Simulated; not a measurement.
# F6TiK2Cl4Be2, PBE: a self-consistent calculation at fixed positions

Program: an electronic-structure code (development build), plane waves with its own PAW datasets. The cell is a stack of two films. It was generated, and needn't be a real material.

## Input

Lengths are in Å, energies in eV and positions fractional. Keys for the starting density, mixing and convergence are left out.

```yaml
crystal:
  lattice:
    - [5.027702, -0.007725, -0.021339]
    - [0.00857, -5.632691, -0.003597]
    - [-0.047086, 0.007155, 11.155608]
  atoms:
    - { symbol: F, position: [0.869527, 0.877246, 0.36196] }
    - { symbol: F, position: [0.871881, 0.11512, 0.150855] }
    - { symbol: F, position: [0.879218, 0.655066, 0.151148] }
    - { symbol: F, position: [0.38614, 0.876101, 0.08327] }
    - { symbol: F, position: [0.386912, 0.114955, 0.292591] }
    - { symbol: F, position: [0.38559, 0.649517, 0.289952] }
    - { symbol: Ti, position: [0.629023, 0.884235, 0.221642] }
    - { symbol: K, position: [0.32909, 0.385572, 0.071906] }
    - { symbol: K, position: [0.923823, 0.382182, 0.365319] }
    - { symbol: Cl, position: [0.41401, 0.644392, 0.642072] }
    - { symbol: Cl, position: [0.912196, 0.578139, 0.894437] }
    - { symbol: Cl, position: [0.412266, 0.144012, 0.887761] }
    - { symbol: Cl, position: [0.915347, 0.077407, 0.643388] }
    - { symbol: Be, position: [0.667926, 0.863151, 0.540952] }
    - { symbol: Be, position: [0.167989, 0.855622, 0.536829] }
kpoints:
  mp_grid: { grid: [4, 3, 2], shift: [0.5, 0.5, 0.5] }
magnetization:
  spin_polarized: false
scf:
  occupations: { method: fermi_dirac, width: 0.0108 }
  lower_state_search: "off"
hamiltonian:
  pseudopotentials: { kind: paw }
  xc: pbe
basis:
  ecutwfc: 420
```

## Result

- Free energy: -14938.5478 eV per cell, -995.9032 eV per atom (its zero depends on the PAW datasets)
- Energy extrapolated to zero smearing: -14938.5435 eV per cell
- Valence electrons: 104
- k-points at the start of the run: 12
- Spin: not polarised

Electrons near each atom are the smooth valence density's integral over a sphere (radii in Å: F 0.96, Ti 1.40, K 1.40, Cl 1.28, Be 1.31). The spheres may overlap, only waves up to 11 Å⁻¹ are summed, and the values aren't ionic charges.

| Atom | Electrons |
|---|---|
| F 1 | 6.68 |
| F 2 | 6.66 |
| F 3 | 6.65 |
| F 4 | 6.63 |
| F 5 | 6.68 |
| F 6 | 6.68 |
| Ti 7 | 11.55 |
| K 8 | 7.92 |
| K 9 | 7.81 |
| Cl 10 | 6.17 |
| Cl 11 | 5.98 |
| Cl 12 | 6.05 |
| Cl 13 | 6.17 |
| Be 14 | 1.71 |
| Be 15 | 1.65 |

Long-wave Fourier components of the smooth valence density, as its integral over the cell times exp(-iG·r), in electrons:

| h k l | d, Å | Re | Im |
|---|---|---|---|
| 0 0 1 | 11.155 | 9.12 | -34.8 |
| 0 1 0 | 5.633 | 9.85 | 9.99 |
| 0 0 2 | 5.578 | -17.2 | -7.87 |
| 0 1 -1 | 5.031 | -9.87 | 5.42 |
| 1 0 0 | 5.027 | -4.79 | 4.81 |
| 0 1 1 | 5.026 | 5.38 | -10.3 |
| 1 0 -1 | 4.598 | -13.7 | -9.25 |
| 1 0 1 | 4.569 | 0.02 | -1.17 |
| 0 1 -2 | 3.966 | -14.5 | -0.47 |
| 0 1 2 | 3.961 | -1.16 | -12.2 |
| 1 1 0 | 3.756 | -12.2 | 1.36 |
| 1 0 -2 | 3.750 | 5.82 | -12.3 |
| 1 -1 0 | 3.745 | -0.53 | 12.4 |
| 1 0 2 | 3.719 | 4.74 | -2.81 |

This state isn't known to be the ground state.
